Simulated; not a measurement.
# La3Fe3Ge9, PBE: a self-consistent calculation at fixed positions

Program: an electronic-structure code (development build), plane waves with its own PAW datasets. The cell is a slab in vacuum. It was generated, and needn't be a real material.

## Input

Lengths are in Å, energies in eV and positions fractional. Keys for the starting density, mixing and convergence are left out.

```yaml
crystal:
  lattice:
    - [4.305071, 0.0, 0.0]
    - [1.958243, -8.314169, 0.0]
    - [0.0, 0.0, 23.59880075]
  atoms:
    - { symbol: La, position: [0.119879, 0.774118, 0.39558579] }
    - { symbol: La, position: [0.315392, 0.350951, 0.50062215] }
    - { symbol: La, position: [0.538415, 0.931524, 0.61739439] }
    - { symbol: Fe, position: [0.779834, 0.446603, 0.39302239], spin: 4.0 }
    - { symbol: Fe, position: [0.99999, 0.023428, 0.50503245], spin: 4.0 }
    - { symbol: Fe, position: [0.212688, 0.614246, 0.61566987], spin: -4.0 }
    - { symbol: Ge, position: [0.485036, 0.03901, 0.3601878] }
    - { symbol: Ge, position: [0.702191, 0.6085, 0.46996933] }
    - { symbol: Ge, position: [0.908104, 0.188375, 0.58171167] }
    - { symbol: Ge, position: [0.301189, 0.369656, 0.36162758] }
    - { symbol: Ge, position: [0.51781, 0.954839, 0.47342856] }
    - { symbol: Ge, position: [0.7329, 0.526393, 0.58847033] }
    - { symbol: Ge, position: [0.902523, 0.157873, 0.42133364] }
    - { symbol: Ge, position: [0.118964, 0.746282, 0.52864358] }
    - { symbol: Ge, position: [0.326139, 0.324561, 0.63981221] }
kpoints:
  mp_grid: { grid: [4, 2, 1], shift: [0.5, 0.5, 0.0] }
magnetization:
  spin_polarized: true
scf:
  occupations: { method: gaussian, width: 0.048 }
hamiltonian:
  pseudopotentials: { kind: paw }
  xc: pbe
efield:
  axis: 3
  dipole_correction: true
  amplitude: 0.177
basis:
  ecutwfc: 420
```

## Result

- Free energy: -70848.4460 eV per cell, -4723.2297 eV per atom (its zero depends on the PAW datasets)
- Energy extrapolated to zero smearing: -70848.4436 eV per cell
- Valence electrons: 207
- k-points at the start of the run: 4
- Spin: collinear

Electrons near each atom are the smooth valence density's integral over a sphere (radii in Å: La 1.40, Fe 1.40, Ge 1.40). The spheres may overlap, only waves up to 11 Å⁻¹ are summed, and the values aren't ionic charges. The spin moments are the program's own, from other spheres that don't overlap.

| Atom | Electrons | Spin moment, μB |
|---|---|---|
| La 1 | 8.27 | 0.00 |
| La 2 | 8.27 | -0.02 |
| La 3 | 8.17 | 0.02 |
| Fe 4 | 15.80 | 1.45 |
| Fe 5 | 16.20 | -0.02 |
| Fe 6 | 15.76 | -1.64 |
| Ge 7 | 12.76 | -0.01 |
| Ge 8 | 13.08 | -0.01 |
| Ge 9 | 13.05 | 0.00 |
| Ge 10 | 12.95 | -0.05 |
| Ge 11 | 13.10 | -0.01 |
| Ge 12 | 13.00 | 0.02 |
| Ge 13 | 13.06 | -0.01 |
| Ge 14 | 13.09 | 0.01 |
| Ge 15 | 12.76 | 0.00 |

Long-wave Fourier components of the smooth valence density, as its integral over the cell times exp(-iG·r), in electrons:

| h k l | d, Å | Re | Im |
|---|---|---|---|
| 0 0 1 | 23.599 | -171 | -3.68 |
| 0 0 2 | 11.799 | 86.2 | 3.99 |
| 0 1 0 | 8.314 | -7.45 | -12.3 |
| 0 0 3 | 7.866 | -0.13 | -0.90 |
| 0 1 1 | 7.842 | -5.33 | -3.53 |
| 0 1 -1 | 7.842 | 10.6 | 14.6 |
| 0 1 2 | 6.796 | 21.1 | 22.4 |
| 0 1 -2 | 6.796 | -2.26 | -3.13 |
| 0 0 4 | 5.900 | -44.7 | -2.16 |
| 0 1 3 | 5.714 | -31.9 | -31.7 |
| 0 1 -3 | 5.714 | -13.3 | -12.5 |
| 0 1 4 | 4.811 | 32.9 | 26.7 |
| 0 1 -4 | 4.811 | 28.2 | 21.0 |
| 0 0 5 | 4.720 | 37.8 | 1.32 |

This state isn't known to be the ground state.
